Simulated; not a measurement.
# Rh2PtCaB2, a composed functional: a self-consistent calculation at fixed positions

Program: an electronic-structure code (development build), plane waves with its own PAW datasets. The cell is a crystal's, with a point defect. It was generated, and needn't be a real material.

## Input

Lengths are in Å, energies in eV and positions fractional. Keys for the starting density, mixing and convergence are left out.

```yaml
crystal:
  lattice:
    - [5.62875, -0.038643, -0.016064]
    - [-2.847841, 4.839514, 0.007727]
    - [-0.008447, -0.000185, 2.963651]
  atoms:
    - { symbol: Rh, position: [0.496414, 0.041617, 0.94038], spin: 1.0 }
    - { symbol: Rh, position: [0.518961, 0.494752, 0.037068], spin: -1.0 }
    - { symbol: Pt, position: [0.017289, 0.510143, 0.021042] }
    - { symbol: Ca, position: [0.038988, 0.022291, 0.482145] }
    - { symbol: B, position: [0.327444, 0.654226, 0.554614] }
    - { symbol: B, position: [0.673473, 0.347939, 0.578332] }
kpoints:
  mp_grid: { grid: [4, 4, 6], shift: [0, 0, 0] }
magnetization:
  spin_polarized: true
scf:
  occupations: { method: gaussian, width: 0.0121 }
hamiltonian:
  pseudopotentials: { kind: paw }
  xc: { preset: r2scan0, exx: 0.27 }
basis:
  ecutwfc: 500
```

## Result

- Free energy: -27497.6947 eV per cell, -4582.9491 eV per atom (its zero depends on the PAW datasets)
- Energy extrapolated to zero smearing: -27497.6947 eV per cell
- Valence electrons: 68
- k-points at the start of the run: 52
- Spin: collinear
- Total spin moment of the cell: about -0.1 μB

Electrons near each atom are the smooth valence density's integral over a sphere (radii in Å: Rh 1.40, Pt 1.40, Ca 1.40, B 1.15). The spheres may overlap, only waves up to 11 Å⁻¹ are summed, and the values aren't ionic charges. The spin moments are the program's own, from other spheres that don't overlap.

| Atom | Electrons | Spin moment, μB |
|---|---|---|
| Rh 1 | 16.82 | 0.14 |
| Rh 2 | 16.76 | -0.19 |
| Pt 3 | 17.47 | 0.00 |
| Ca 4 | 8.52 | 0.00 |
| B 5 | 2.97 | -0.01 |
| B 6 | 3.56 | -0.01 |

Long-wave Fourier components of the smooth valence density, as its integral over the cell times exp(-iG·r), in electrons:

| h k l | d, Å | Re | Im |
|---|---|---|---|
| 1 -1 0 | 4.890 | -8.73 | -6.31 |
| 1 0 0 | 4.832 | -8.25 | -2.09 |
| 0 1 0 | 4.820 | -10.0 | -4.26 |
| 0 0 1 | 2.964 | 22.9 | 0.59 |
| 2 -1 0 | 2.814 | -3.08 | 5.58 |
| 1 -2 0 | 2.807 | -0.97 | -3.03 |
| 1 1 0 | 2.774 | -2.77 | 1.34 |
| 1 -1 -1 | 2.540 | -13.1 | 2.21 |
| 1 0 -1 | 2.532 | -12.0 | 4.44 |
| 1 -1 1 | 2.529 | -11.5 | -7.91 |
| 0 1 -1 | 2.525 | -14.3 | -6.79 |
| 0 1 1 | 2.524 | -12.4 | 4.19 |
| 1 0 1 | 2.521 | -12.2 | -2.33 |
| 2 -2 0 | 2.445 | 27.7 | 0.32 |

This state isn't known to be the ground state.
